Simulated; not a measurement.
# N2Sm3PrS3, r2SCAN: a self-consistent calculation at fixed positions

Program: an electronic-structure code (development build), plane waves with its own PAW datasets. The cell is a crystal's, with a point defect. It was generated, and needn't be a real material.

## Input

Lengths are in Å, energies in eV and positions fractional. Keys for the starting density, mixing and convergence are left out.

```yaml
crystal:
  lattice:
    - [0.002004, 3.925256, 0.014345]
    - [6.600333, -1.959255, 0.03317]
    - [0.114583, 1.934127, -7.939458]
  atoms:
    - { symbol: "N", position: [0.32388, 0.932098, 0.323181] }
    - { symbol: "N", position: [0.76272, 0.088739, 0.641125] }
    - { symbol: Sm, position: [0.333402, 0.706808, 0.148704] }
    - { symbol: Pr, position: [0.666051, 0.248333, 0.883897] }
    - { symbol: S, position: [0.352126, 0.554635, 0.76171] }
    - { symbol: S, position: [0.659721, 0.423328, 0.239864] }
    - { symbol: S, position: [0.992833, 0.976294, 0.025632] }
    - { symbol: Sm, position: [0.16648, 0.915664, 0.616073] }
    - { symbol: Sm, position: [0.881041, 0.121918, 0.345025] }
kpoints:
  mp_grid: { grid: [5, 3, 3], shift: [0.0, 0.5, 0.0] }
magnetization:
  spin_polarized: false
scf:
  occupations: { method: fermi_dirac }
  lower_state_search: standard
hamiltonian:
  pseudopotentials: { kind: paw }
  xc: r2scan
basis:
  ecutwfc: 500
```

## Result

- Free energy: -35210.5498 eV per cell, -3912.2833 eV per atom (its zero depends on the PAW datasets)
- Energy extrapolated to zero smearing: -35210.1352 eV per cell
- Valence electrons: 89
- k-points at the start of the run: 23
- Spin: not polarised

Electrons near each atom are the smooth valence density's integral over a sphere (radii in Å: N 1.02, Sm 1.40, Pr 1.40, S 1.32). The spheres may overlap, only waves up to 11 Å⁻¹ are summed, and the values aren't ionic charges.

| Atom | Electrons |
|---|---|
| N 1 | 4.99 |
| N 2 | 4.93 |
| Sm 3 | 13.89 |
| Pr 4 | 10.40 |
| S 5 | 5.24 |
| S 6 | 5.41 |
| S 7 | 5.48 |
| Sm 8 | 13.82 |
| Sm 9 | 13.84 |

Long-wave Fourier components of the smooth valence density, as its integral over the cell times exp(-iG·r), in electrons:

| h k l | d, Å | Re | Im |
|---|---|---|---|
| 0 0 1 | 7.947 | -1.02 | -7.75 |
| 0 1 0 | 6.601 | 22.1 | -0.38 |
| 0 1 1 | 5.098 | -10.8 | 2.46 |
| 0 1 -1 | 5.058 | -19.7 | 1.09 |
| 0 0 2 | 3.974 | -12.6 | -5.39 |
| 1 -1 0 | 3.668 | -13.0 | 4.40 |
| 1 0 0 | 3.666 | 1.89 | -3.89 |
| 1 0 1 | 3.659 | -9.93 | 1.21 |
| 1 -1 1 | 3.653 | 8.29 | 4.84 |
| 0 1 2 | 3.417 | 28.3 | -0.87 |
| 0 1 -2 | 3.392 | -17.6 | 0.63 |
| 0 2 0 | 3.301 | 2.16 | -5.22 |
| 1 -1 -1 | 3.080 | -12.7 | -0.56 |
| 1 0 -1 | 3.075 | -8.13 | 0.43 |

This state isn't known to be the ground state.
